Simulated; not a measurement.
# Pb6Ho2, PBE: a self-consistent calculation at fixed positions

Program: an electronic-structure code (development build), plane waves with its own PAW datasets. The cell is a crystal's, with a point defect. It was generated, and needn't be a real material.

## Input

Lengths are in Å, energies in eV and positions fractional. Keys for the starting density, mixing and convergence are left out.

```yaml
crystal:
  lattice:
    - [4.866347, -0.004363, -4.923713]
    - [-0.007266, 4.817931, -0.002903]
    - [4.811926, -0.010169, 4.869291]
  atoms:
    - { symbol: Pb, position: [0.253028, 0.527363, 0.742229] }
    - { symbol: Pb, position: [0.680231, 0.503827, 0.289137] }
    - { symbol: Pb, position: [0.039159, 0.972909, 0.473582] }
    - { symbol: Pb, position: [0.532947, 0.923572, 0.021912] }
    - { symbol: Ho, position: [0.211103, 0.515622, 0.279746] }
    - { symbol: Pb, position: [0.831578, 0.514799, 0.723765] }
    - { symbol: Ho, position: [0.963494, 0.975273, 0.980675] }
    - { symbol: Pb, position: [0.49842, 0.962707, 0.475134] }
kpoints:
  mp_grid: { grid: [3, 4, 3], shift: [0.0, 0.0, 0.5] }
magnetization:
  spin_polarized: false
scf:
  occupations: { method: fermi_dirac }
  lower_state_search: "off"
hamiltonian:
  pseudopotentials: { kind: paw }
  xc: pbe
basis:
  ecutwfc: 420
```

## Result

- Free energy: -94072.1584 eV per cell, -11759.0198 eV per atom (its zero depends on the PAW datasets)
- Energy extrapolated to zero smearing: -94071.4545 eV per cell
- Valence electrons: 126
- k-points at the start of the run: 19
- Spin: not polarised

Electrons near each atom are the smooth valence density's integral over a sphere (radii in Å: Pb 1.40, Ho 1.40). The spheres may overlap, only waves up to 11 Å⁻¹ are summed, and the values aren't ionic charges.

| Atom | Electrons |
|---|---|
| Pb 1 | 12.10 |
| Pb 2 | 12.16 |
| Pb 3 | 12.17 |
| Pb 4 | 12.11 |
| Ho 5 | 19.04 |
| Pb 6 | 12.11 |
| Ho 7 | 18.99 |
| Pb 8 | 12.11 |

Long-wave Fourier components of the smooth valence density, as its integral over the cell times exp(-iG·r), in electrons:

| h k l | d, Å | Re | Im |
|---|---|---|---|
| 1 0 0 | 6.922 | 11.3 | -5.15 |
| 0 0 1 | 6.845 | -2.28 | -9.48 |
| 1 0 -1 | 4.896 | 12.2 | -0.16 |
| 1 0 1 | 4.839 | -0.14 | 17.2 |
| 0 1 0 | 4.818 | -1.58 | 16.7 |
| 1 -1 0 | 3.957 | 1.46 | 12.6 |
| 1 1 0 | 3.952 | 3.79 | 9.00 |
| 0 1 -1 | 3.945 | 12.6 | -1.35 |
| 0 1 1 | 3.934 | 13.0 | 6.35 |
| 2 0 0 | 3.461 | 5.61 | -6.61 |
| 1 1 -1 | 3.436 | 1.59 | 7.59 |
| 1 -1 -1 | 3.432 | 3.41 | 8.82 |
| 0 0 2 | 3.423 | 0.91 | 12.5 |
| 1 -1 1 | 3.419 | 15.0 | 7.24 |

This state isn't known to be the ground state.
